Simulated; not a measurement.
# Ba2Ir4Se4, r2SCAN: a self-consistent calculation at fixed positions

Program: an electronic-structure code (development build), plane waves with its own PAW datasets. The cell is a known structure type with other elements put in, then strained and with its atoms displaced. It was generated, and needn't be a real material.

## Input

Lengths are in Å, energies in eV and positions fractional. Keys for the starting density, mixing and convergence are left out.

```yaml
crystal:
  lattice:
    - [-0.077017, 6.498987, -0.004001]
    - [6.561807, -0.077017, 0.244968]
    - [2.997278, 3.214989, -6.340578]
  atoms:
    - { symbol: Ba, position: [0.371892, 0.635411, 0.730013] }
    - { symbol: Ba, position: [0.628742, 0.359302, 0.245751] }
    - { symbol: Ir, position: [0.012844, 0.501183, 0.483786] }
    - { symbol: Ir, position: [0.484684, 0.995906, 0.016875] }
    - { symbol: Ir, position: [0.01671, 0.986745, 0.515549] }
    - { symbol: Ir, position: [0.012901, 0.017504, 0.996796] }
    - { symbol: Se, position: [0.130337, 0.367653, 0.240645] }
    - { symbol: Se, position: [0.401731, 0.131613, 0.746477] }
    - { symbol: Se, position: [0.8431, 0.609041, 0.762155] }
    - { symbol: Se, position: [0.633886, 0.856595, 0.268987] }
kpoints:
  mp_grid: { grid: [3, 3, 3], shift: [0.0, 0.0, 0.0] }
magnetization:
  spin_polarized: false
scf:
  occupations: { method: fermi_dirac }
  lower_state_search: "off"
hamiltonian:
  pseudopotentials: { kind: paw }
  xc: r2scan
basis:
  ecutwfc: 500
```

## Result

- Free energy: -81635.3340 eV per cell, -8163.5334 eV per atom (its zero depends on the PAW datasets)
- Energy extrapolated to zero smearing: -81635.1238 eV per cell
- Valence electrons: 152
- k-points at the start of the run: 14
- Spin: not polarised

Electrons near each atom are the smooth valence density's integral over a sphere (radii in Å: Ba 1.40, Ir 1.40, Se 1.40). The spheres may overlap, only waves up to 11 Å⁻¹ are summed, and the values aren't ionic charges.

| Atom | Electrons |
|---|---|
| Ba 1 | 7.36 |
| Ba 2 | 7.36 |
| Ir 3 | 15.95 |
| Ir 4 | 15.83 |
| Ir 5 | 15.67 |
| Ir 6 | 15.78 |
| Se 7 | 15.40 |
| Se 8 | 15.44 |
| Se 9 | 15.34 |
| Se 10 | 15.31 |

Long-wave Fourier components of the smooth valence density, as its integral over the cell times exp(-iG·r), in electrons:

| h k l | d, Å | Re | Im |
|---|---|---|---|
| 0 0 1 | 6.447 | -0.78 | -1.32 |
| 0 1 0 | 6.023 | 17.9 | -0.89 |
| 1 0 0 | 5.803 | 15.9 | -1.42 |
| 1 0 1 | 5.802 | -19.2 | -2.14 |
| 0 1 1 | 5.668 | 18.2 | -3.43 |
| 1 -1 0 | 4.667 | 1.57 | -2.14 |
| 1 1 1 | 4.558 | 0.42 | -0.18 |
| 1 -1 1 | 3.880 | 40.0 | -0.62 |
| 1 1 0 | 3.817 | -39.1 | -4.85 |
| 0 1 -1 | 3.724 | 26.9 | -4.30 |
| 1 -1 -1 | 3.688 | -38.9 | -1.91 |
| 1 1 2 | 3.633 | 38.5 | -6.95 |
| 1 0 -1 | 3.585 | -23.7 | 1.91 |
| 1 0 2 | 3.585 | 25.7 | -4.74 |

This state isn't known to be the ground state.
